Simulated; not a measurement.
# PbNCa3, r2SCAN: a self-consistent calculation at fixed positions

Program: an electronic-structure code (development build), plane waves with its own PAW datasets. The cell matches entry 1527233 of the Crystallography Open Database, at 0.976 times its volume per atom.

## Input

Lengths are in Å, energies in eV and positions fractional. Keys for the starting density, mixing and convergence are left out.

```yaml
crystal:
  lattice:
    - [4.914371, 0.0, 0.0]
    - [0.0, 4.914371, 0.0]
    - [0.0, 0.0, 4.914371]
  atoms:
    - { symbol: Pb, position: [0.5, 0.5, 0.5] }
    - { symbol: "N", position: [0.0, 0.0, 0.0] }
    - { symbol: Ca, position: [0.0, 0.5, 0.5] }
    - { symbol: Ca, position: [0.5, 0.0, 0.5] }
    - { symbol: Ca, position: [0.5, 0.5, 0.0] }
kpoints:
  mp_grid: { grid: [4, 4, 4], shift: [0.0, 0.0, 0.0] }
magnetization:
  spin_polarized: false
scf:
  occupations: { method: fermi_dirac }
  lower_state_search: "off"
hamiltonian:
  pseudopotentials: { kind: paw }
  xc: r2scan
basis:
  ecutwfc: 500
```

## Result

- Free energy: -17761.0813 eV per cell, -3552.2163 eV per atom (its zero depends on the PAW datasets)
- Energy extrapolated to zero smearing: -17761.0436 eV per cell
- Valence electrons: 49
- k-points at the start of the run: 10
- Spin: not polarised

Electrons near each atom are the smooth valence density's integral over a sphere (radii in Å: Pb 1.40, N 1.02, Ca 1.40). The spheres may overlap, only waves up to 11 Å⁻¹ are summed, and the values aren't ionic charges.

| Atom | Electrons |
|---|---|
| Pb 1 | 13.11 |
| N 2 | 4.28 |
| Ca 3 | 8.87 |
| Ca 4 | 8.87 |
| Ca 5 | 8.87 |

Long-wave Fourier components of the smooth valence density, as its integral over the cell times exp(-iG·r), in electrons:

| h k l | d, Å | Re | Im |
|---|---|---|---|
| 0 0 1 | 4.914 | -14.1 | 0.00 |
| 0 1 0 | 4.914 | -14.1 | 0.00 |
| 1 0 0 | 4.914 | -14.1 | 0.00 |
| 0 1 1 | 3.475 | 6.47 | 0.00 |
| 0 1 -1 | 3.475 | 6.47 | 0.00 |
| 1 0 1 | 3.475 | 6.47 | 0.00 |
| 1 0 -1 | 3.475 | 6.47 | 0.00 |
| 1 1 0 | 3.475 | 6.47 | 0.00 |
| 1 -1 0 | 3.475 | 6.47 | 0.00 |
| 1 1 1 | 2.837 | 12.2 | 0.00 |
| 1 1 -1 | 2.837 | 12.2 | 0.00 |
| 1 -1 1 | 2.837 | 12.2 | 0.00 |
| 1 -1 -1 | 2.837 | 12.2 | 0.00 |
| 0 0 2 | 2.457 | 22.3 | 0.00 |

This state isn't known to be the ground state.
